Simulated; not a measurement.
# NK, a composed functional: a self-consistent calculation at fixed positions

Program: an electronic-structure code (development build), plane waves with its own PAW datasets. The system is an isolated atom, molecule or cluster in a periodic box.

## Input

Lengths are in Å, energies in eV and positions fractional. Keys for the starting density, mixing and convergence are left out.

```yaml
crystal:
  lattice:
    - [10.680639, 0.0, 0.0]
    - [0.0, 12.2306, 0.0]
    - [0.0, 0.0, 12.247017]
  atoms:
    - { symbol: "N", position: [0.183845, 0.044795, 0.902897] }
    - { symbol: K, position: [0.958601, 0.875307, 0.825797] }
kpoints:
  mp_grid: { grid: [1, 1, 1], shift: [0.0, 0.0, 0.0] }
magnetization:
  spin_polarized: false
scf:
  occupations: { method: fermi_dirac }
  lower_state_search: "off"
hamiltonian:
  pseudopotentials: { kind: paw }
  xc: { exchange: { slater: 0.62, b88: 0.38 }, correlation: pbe }
basis:
  ecutwfc: 420
```

## Result

- Free energy: -1867.7558 eV per cell, -933.8779 eV per atom (its zero depends on the PAW datasets)
- Energy extrapolated to zero smearing: -1867.5739 eV per cell
- Valence electrons: 14
- k-points at the start of the run: 1
- Spin: not polarised

Electrons near each atom are the smooth valence density's integral over a sphere (radii in Å: N 1.02, K 1.40). The spheres may overlap, only waves up to 11 Å⁻¹ are summed, and the values aren't ionic charges.

| Atom | Electrons |
|---|---|
| N 1 | 4.16 |
| K 2 | 7.77 |

Long-wave Fourier components of the smooth valence density, as its integral over the cell times exp(-iG·r), in electrons:

| h k l | d, Å | Re | Im |
|---|---|---|---|
| 0 0 1 | 12.247 | 8.17 | 10.3 |
| 0 1 0 | 12.231 | 11.0 | 4.14 |
| 1 0 0 | 10.681 | 9.88 | -2.94 |
| 0 1 1 | 8.654 | 2.65 | 9.13 |
| 0 1 -1 | 8.654 | 10.7 | -6.48 |
| 1 0 1 | 8.050 | 6.16 | 4.82 |
| 1 0 -1 | 8.050 | 4.16 | -10.8 |
| 1 1 0 | 8.045 | 4.66 | 1.44 |
| 1 -1 0 | 8.045 | 9.99 | -7.84 |
| 1 1 1 | 6.724 | -0.49 | 2.65 |
| 1 1 -1 | 6.724 | 5.16 | -4.88 |
| 1 -1 1 | 6.724 | 11.1 | 2.72 |
| 1 -1 -1 | 6.724 | 0.07 | -12.4 |
| 0 0 2 | 6.123 | -2.56 | 10.5 |

This state isn't known to be the ground state.
